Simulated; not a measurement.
# Ca2NiMnBi4, r2SCAN: a self-consistent calculation at fixed positions

Program: an electronic-structure code (development build), plane waves with its own PAW datasets. The cell is a crystal's, with a point defect. It was generated, and needn't be a real material.

## Input

Lengths are in Å, energies in eV and positions fractional. Keys for the starting density, mixing and convergence are left out.

```yaml
crystal:
  lattice:
    - [4.422483, 0.001112, -0.010389]
    - [0.001112, 4.420498, -0.007141]
    - [-0.025579, -0.017583, 10.886277]
  atoms:
    - { symbol: Ca, position: [0.888602, 0.479292, 0.740841] }
    - { symbol: Ca, position: [0.514626, 0.031066, 0.28588] }
    - { symbol: Ni, position: [0.016995, 0.998477, 0.002599] }
    - { symbol: Mn, position: [0.514644, 0.47288, 0.970958] }
    - { symbol: Bi, position: [0.012998, 0.01032, 0.464733] }
    - { symbol: Bi, position: [0.574609, 0.455957, 0.502287] }
    - { symbol: Bi, position: [0.999326, 0.534708, 0.176021] }
    - { symbol: Bi, position: [0.565187, 0.006949, 0.849959] }
kpoints:
  mp_grid: { grid: [4, 4, 2], shift: [0.5, 0.5, 0.0] }
magnetization:
  spin_polarized: false
scf:
  occupations: { method: fermi_dirac, width: 0.0693 }
  lower_state_search: "off"
hamiltonian:
  pseudopotentials: { kind: paw }
  xc: r2scan
basis:
  ecutwfc: 500
```

## Result

- Free energy: -63035.0213 eV per cell, -7879.3777 eV per atom (its zero depends on the PAW datasets)
- Energy extrapolated to zero smearing: -63034.9652 eV per cell
- Valence electrons: 113
- k-points at the start of the run: 16
- Spin: not polarised

Electrons near each atom are the smooth valence density's integral over a sphere (radii in Å: Ca 1.40, Ni 1.38, Mn 1.40, Bi 1.40). The spheres may overlap, only waves up to 11 Å⁻¹ are summed, and the values aren't ionic charges.

| Atom | Electrons |
|---|---|
| Ca 1 | 8.53 |
| Ca 2 | 8.53 |
| Ni 3 | 17.29 |
| Mn 4 | 14.26 |
| Bi 5 | 13.03 |
| Bi 6 | 13.02 |
| Bi 7 | 12.86 |
| Bi 8 | 13.16 |

Long-wave Fourier components of the smooth valence density, as its integral over the cell times exp(-iG·r), in electrons:

| h k l | d, Å | Re | Im |
|---|---|---|---|
| 0 0 1 | 10.886 | 15.9 | -1.55 |
| 0 0 2 | 5.443 | 25.7 | 13.4 |
| 1 0 0 | 4.422 | 3.44 | 13.3 |
| 0 1 0 | 4.420 | 3.96 | -6.14 |
| 1 0 -1 | 4.104 | 10.6 | 7.59 |
| 0 1 -1 | 4.100 | 1.64 | 3.62 |
| 0 1 1 | 4.091 | 6.06 | 1.77 |
| 1 0 1 | 4.091 | -4.83 | -12.2 |
| 0 0 3 | 3.629 | -5.49 | 3.20 |
| 1 0 -2 | 3.440 | 5.30 | 15.9 |
| 0 1 -2 | 3.437 | 3.41 | -22.5 |
| 0 1 2 | 3.426 | 9.99 | 14.8 |
| 1 0 2 | 3.425 | -1.06 | -21.5 |
| 1 1 0 | 3.127 | 16.0 | -0.60 |

This state isn't known to be the ground state.
